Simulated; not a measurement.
# Be4F10Sb2, a composed functional: a self-consistent calculation at fixed positions

Program: an electronic-structure code (development build), plane waves with its own PAW datasets. The cell is a known structure type with other elements put in, at an estimated volume. It was generated, and needn't be a real material.

## Input

Lengths are in Å, energies in eV and positions fractional. Keys for the starting density, mixing and convergence are left out.

```yaml
crystal:
  lattice:
    - [5.322867, 0.0, 0.0]
    - [2.661433, -5.819549, 0.0]
    - [0.0, 0.0, -5.531907]
  atoms:
    - { symbol: Be, position: [0.7521, 0.4958, 0.75] }
    - { symbol: Be, position: [0.2479, 0.5042, 0.25] }
    - { symbol: F, position: [0.3521, 0.7626, 0.9659] }
    - { symbol: F, position: [0.6479, 0.2374, 0.4659] }
    - { symbol: F, position: [0.1147, 0.2374, 0.0341] }
    - { symbol: F, position: [0.8853, 0.7626, 0.5341] }
    - { symbol: F, position: [0.6479, 0.2374, 0.0341] }
    - { symbol: F, position: [0.3521, 0.7626, 0.5341] }
    - { symbol: F, position: [0.8853, 0.7626, 0.9659] }
    - { symbol: F, position: [0.1147, 0.2374, 0.4659] }
    - { symbol: F, position: [0.2302, 0.5396, 0.75] }
    - { symbol: F, position: [0.7698, 0.4604, 0.25] }
    - { symbol: Be, position: [0.5702, 0.8596, 0.25] }
    - { symbol: Be, position: [0.4298, 0.1404, 0.75] }
    - { symbol: Sb, position: [0.0896, 0.8208, 0.75] }
    - { symbol: Sb, position: [0.9104, 0.1792, 0.25] }
kpoints:
  mp_grid: { grid: [4, 3, 3], shift: [0.5, 0.5, 0.5] }
magnetization:
  spin_polarized: false
scf:
  occupations: { method: cold, width: 0.0213 }
  lower_state_search: "off"
hamiltonian:
  pseudopotentials: { kind: paw }
  xc: { exchange: { pbe: 0.41, slater: 0.59 }, correlation: lda }
basis:
  ecutwfc: 420
```

## Result

- Free energy: -21216.4527 eV per cell, -1326.0283 eV per atom (its zero depends on the PAW datasets)
- Energy extrapolated to zero smearing: -21216.4522 eV per cell
- Valence electrons: 108
- k-points at the start of the run: 12
- Spin: not polarised

Electrons near each atom are the smooth valence density's integral over a sphere (radii in Å: Be 1.31, F 0.96, Sb 1.40). The spheres may overlap, only waves up to 11 Å⁻¹ are summed, and the values aren't ionic charges.

| Atom | Electrons |
|---|---|
| Be 1 | 1.11 |
| Be 2 | 1.11 |
| F 3 | 6.89 |
| F 4 | 6.89 |
| F 5 | 6.89 |
| F 6 | 6.89 |
| F 7 | 6.89 |
| F 8 | 6.89 |
| F 9 | 6.89 |
| F 10 | 6.89 |
| F 11 | 7.04 |
| F 12 | 7.04 |
| Be 13 | 1.13 |
| Be 14 | 1.13 |
| Sb 15 | 16.62 |
| Sb 16 | 16.62 |

Long-wave Fourier components of the smooth valence density, as its integral over the cell times exp(-iG·r), in electrons:

| h k l | d, Å | Re | Im |
|---|---|---|---|
| 0 1 0 | 5.819 | 1.62 | 0.00 |
| 1 0 0 | 4.841 | 23.6 | 0.00 |
| 1 1 0 | 4.841 | 23.6 | 0.00 |
| 0 1 1 | 4.010 | -31.3 | 0.00 |
| 0 1 -1 | 4.010 | 31.3 | 0.00 |
| 1 0 1 | 3.643 | 22.2 | 0.00 |
| 1 0 -1 | 3.643 | -22.2 | 0.00 |
| 1 1 1 | 3.643 | -22.2 | 0.00 |
| 1 1 -1 | 3.643 | 22.2 | 0.00 |
| 1 2 0 | 3.135 | -9.22 | 0.00 |
| 1 -1 0 | 3.135 | -9.22 | 0.00 |
| 0 2 0 | 2.910 | -42.2 | 0.00 |
| 0 0 2 | 2.766 | 9.65 | 0.00 |
| 1 2 1 | 2.728 | -8.06 | 0.00 |

This state isn't known to be the ground state.
